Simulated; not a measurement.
# OsI2, r2SCAN: a self-consistent calculation at fixed positions

Program: an electronic-structure code (development build), plane waves with its own PAW datasets. The cell is a known structure type with other elements put in, at an estimated volume. It was generated, and needn't be a real material.

## Input

Lengths are in Å, energies in eV and positions fractional. Keys for the starting density, mixing and convergence are left out.

```yaml
crystal:
  lattice:
    - [4.109027, 0.0, 0.0]
    - [-2.054513, 3.558526, 0.0]
    - [0.0, 0.0, 6.828528]
  atoms:
    - { symbol: Os, position: [0.0, 0.0, 0.0] }
    - { symbol: I, position: [0.33333, 0.66667, 0.25] }
    - { symbol: I, position: [0.66667, 0.33333, 0.75] }
kpoints:
  mp_grid: { grid: [5, 5, 3], shift: [0.0, 0.0, 0.0] }
magnetization:
  spin_polarized: false
scf:
  occupations: { method: fermi_dirac }
  lower_state_search: "off"
hamiltonian:
  pseudopotentials: { kind: paw }
  xc: r2scan
basis:
  ecutwfc: 500
```

## Result

- Free energy: -26451.5725 eV per cell, -8817.1908 eV per atom (its zero depends on the PAW datasets)
- Energy extrapolated to zero smearing: -26451.5700 eV per cell
- Valence electrons: 50
- k-points at the start of the run: 12
- Spin: not polarised

Electrons near each atom are the smooth valence density's integral over a sphere (radii in Å: Os 1.40, I 1.40). The spheres may overlap, only waves up to 11 Å⁻¹ are summed, and the values aren't ionic charges.

| Atom | Electrons |
|---|---|
| Os 1 | 14.42 |
| I 2 | 15.03 |
| I 3 | 15.03 |

Long-wave Fourier components of the smooth valence density, as the integral over the cell of the density times exp(-iG·r), in electrons:

| h k l | d, Å | Re | Im |
|---|---|---|---|
| 0 0 1 | 6.829 | 14.2 | 0.00 |
| 1 0 0 | 3.558 | -0.91 | 0.00 |
| 1 -1 0 | 3.558 | -0.91 | 0.00 |
| 0 1 0 | 3.558 | -0.91 | 0.00 |
| 0 0 2 | 3.414 | -12.0 | 0.00 |
| 1 0 1 | 3.156 | -8.66 | 0.00 |
| 1 0 -1 | 3.156 | 27.7 | 0.00 |
| 1 -1 1 | 3.156 | 27.7 | 0.00 |
| 1 -1 -1 | 3.156 | -8.66 | 0.00 |
| 0 1 1 | 3.156 | 27.7 | 0.00 |
| 0 1 -1 | 3.156 | -8.66 | 0.00 |
| 0 1 2 | 2.464 | 15.4 | 0.00 |
| 0 1 -2 | 2.464 | 15.5 | 0.00 |
| 1 0 2 | 2.464 | 15.5 | 0.00 |

This state isn't known to be the ground state.
